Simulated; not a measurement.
# Br4Be2, a composed functional: a self-consistent calculation at fixed positions

Program: an electronic-structure code (development build), plane waves with its own PAW datasets. The cell matches entry 1526850 of the Crystallography Open Database, at 1.023 times its volume per atom.

## Input

Lengths are in Å, energies in eV and positions fractional. Keys for the starting density, mixing and convergence are left out.

```yaml
crystal:
  lattice:
    - [0.0, 0.0, 5.584656]
    - [5.610851, 0.0, 0.0]
    - [2.805426, 5.241597, -2.792328]
  atoms:
    - { symbol: Br, position: [0.11501, 0.09919, 0.23002] }
    - { symbol: Br, position: [0.88499, 0.90081, 0.76998] }
    - { symbol: Br, position: [0.38499, 0.32921, 0.76998] }
    - { symbol: Br, position: [0.61501, 0.67079, 0.23002] }
    - { symbol: Be, position: [0.25, 0.0, 0.0] }
    - { symbol: Be, position: [0.75, 0.0, 0.0] }
kpoints:
  mp_grid: { grid: [2, 2, 2], shift: [0, 0, 0] }
magnetization:
  spin_polarized: false
scf:
  occupations: { method: fermi_dirac }
hamiltonian:
  pseudopotentials: { kind: paw }
  xc:
    exchange: hjs_pbesol
    correlation: pbesol
    exx: { coeff: 0.328, omega: 0.271 }
basis:
  ecutwfc: 420
```

## Result

The hybrid ran on the mesh above. Its free energy and density were then corrected to a 4×4×4 mesh, by adding the change that a PBEsol run showed between the two meshes.

- Free energy: -11213.9349 eV per cell, -1868.9892 eV per atom (its zero depends on the PAW datasets)
- Valence electrons: 32
- k-points at the start of the run: 5
- Spin: not polarised

Electrons near each atom are the smooth valence density's integral over a sphere (radii in Å: Br 1.40, Be 1.31). The spheres may overlap, only waves up to 11 Å⁻¹ are summed, and the values aren't ionic charges.

| Atom | Electrons |
|---|---|
| Br 1 | 6.17 |
| Br 2 | 6.17 |
| Br 3 | 6.17 |
| Br 4 | 6.17 |
| Be 5 | 2.13 |
| Be 6 | 2.13 |

Long-wave Fourier components of the smooth valence density, as its integral over the cell times exp(-iG·r), in electrons:

| h k l | d, Å | Re | Im |
|---|---|---|---|
| 0 0 1 | 5.242 | 5.09 | 0.00 |
| 0 1 0 | 4.947 | 5.64 | 0.00 |
| 0 1 1 | 4.947 | 5.64 | 0.00 |
| 1 1 -1 | 3.159 | 12.1 | 0.00 |
| 1 -1 0 | 3.159 | 12.1 | 0.00 |
| 1 1 1 | 3.159 | -12.1 | 0.00 |
| 1 -1 -2 | 3.159 | -12.1 | 0.00 |
| 0 1 2 | 2.966 | -0.65 | 0.00 |
| 0 1 -1 | 2.966 | -0.65 | 0.00 |
| 0 2 1 | 2.805 | -7.97 | 0.00 |
| 2 0 -1 | 2.792 | 9.28 | 0.00 |
| 0 0 2 | 2.621 | -7.44 | 0.00 |
| 0 2 0 | 2.473 | -0.47 | 0.00 |
| 0 2 2 | 2.473 | -0.47 | 0.00 |

This state isn't known to be the ground state.
